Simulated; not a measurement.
# Y3Ga3Mg3, a composed functional: a self-consistent calculation at fixed positions

Program: an electronic-structure code (development build), plane waves with its own PAW datasets. The cell matches entry 2216819 of the Crystallography Open Database, at 0.965 times its volume per atom.

## Input

Lengths are in Å, energies in eV and positions fractional. Keys for the starting density, mixing and convergence are left out.

```yaml
crystal:
  lattice:
    - [7.18308711, 0.0, 0.0]
    - [-3.59154355, 6.22073388, 0.0]
    - [0.0, 0.0, 4.36831385]
  atoms:
    - { symbol: "Y", position: [0.57308, 0.0, 0.5] }
    - { symbol: "Y", position: [0.42692, 0.42692, 0.5] }
    - { symbol: "Y", position: [0.0, 0.57308, 0.5] }
    - { symbol: Ga, position: [0.3333, 0.6667, 0.0] }
    - { symbol: Ga, position: [0.6667, 0.3333, 0.0] }
    - { symbol: Ga, position: [0.0, 0.0, 0.5] }
    - { symbol: Mg, position: [0.2443, 0.0, 0.0] }
    - { symbol: Mg, position: [0.7557, 0.7557, 0.0] }
    - { symbol: Mg, position: [0.0, 0.2443, 0.0] }
kpoints:
  mp_grid: { grid: [3, 3, 4], shift: [0.0, 0.0, 0.5] }
magnetization:
  spin_polarized: false
scf:
  occupations: { method: fermi_dirac }
  lower_state_search: "off"
hamiltonian:
  pseudopotentials: { kind: paw }
  xc:
    exchange: { pbe: { weight: 1.0, kappa: 0.844, mu: 0.2278 } }
    correlation: lyp
basis:
  ecutwfc: 420
```

## Result

- Free energy: -28704.0016 eV per cell, -3189.3335 eV per atom (its zero depends on the PAW datasets)
- Energy extrapolated to zero smearing: -28703.9721 eV per cell
- Valence electrons: 102
- k-points at the start of the run: 8
- Spin: not polarised

Electrons near each atom are the smooth valence density's integral over a sphere (radii in Å: Y 1.40, Ga 1.40, Mg 1.40). The spheres may overlap, only waves up to 11 Å⁻¹ are summed, and the values aren't ionic charges.

| Atom | Electrons |
|---|---|
| Y 1 | 8.91 |
| Y 2 | 8.91 |
| Y 3 | 8.91 |
| Ga 4 | 12.24 |
| Ga 5 | 12.24 |
| Ga 6 | 12.21 |
| Mg 7 | 9.05 |
| Mg 8 | 9.05 |
| Mg 9 | 9.05 |

Long-wave Fourier components of the smooth valence density, as its integral over the cell times exp(-iG·r), in electrons:

| h k l | d, Å | Re | Im |
|---|---|---|---|
| 1 -1 0 | 6.221 | 2.50 | 0.00 |
| 0 1 0 | 6.221 | 2.51 | 0.00 |
| 1 0 0 | 6.221 | 2.51 | 0.00 |
| 0 0 1 | 4.368 | 13.4 | 0.00 |
| 2 -1 0 | 3.591 | 15.7 | 4.21 |
| 1 -2 0 | 3.591 | 15.7 | -4.21 |
| 1 1 0 | 3.591 | 15.7 | -4.21 |
| 1 -1 1 | 3.575 | -6.84 | 0.00 |
| 1 -1 -1 | 3.575 | -6.84 | 0.00 |
| 0 1 1 | 3.575 | -6.83 | 0.00 |
| 0 1 -1 | 3.575 | -6.83 | 0.00 |
| 1 0 1 | 3.575 | -6.83 | 0.00 |
| 1 0 -1 | 3.575 | -6.83 | 0.00 |
| 2 -2 0 | 3.110 | 4.80 | 0.00 |

This state isn't known to be the ground state.
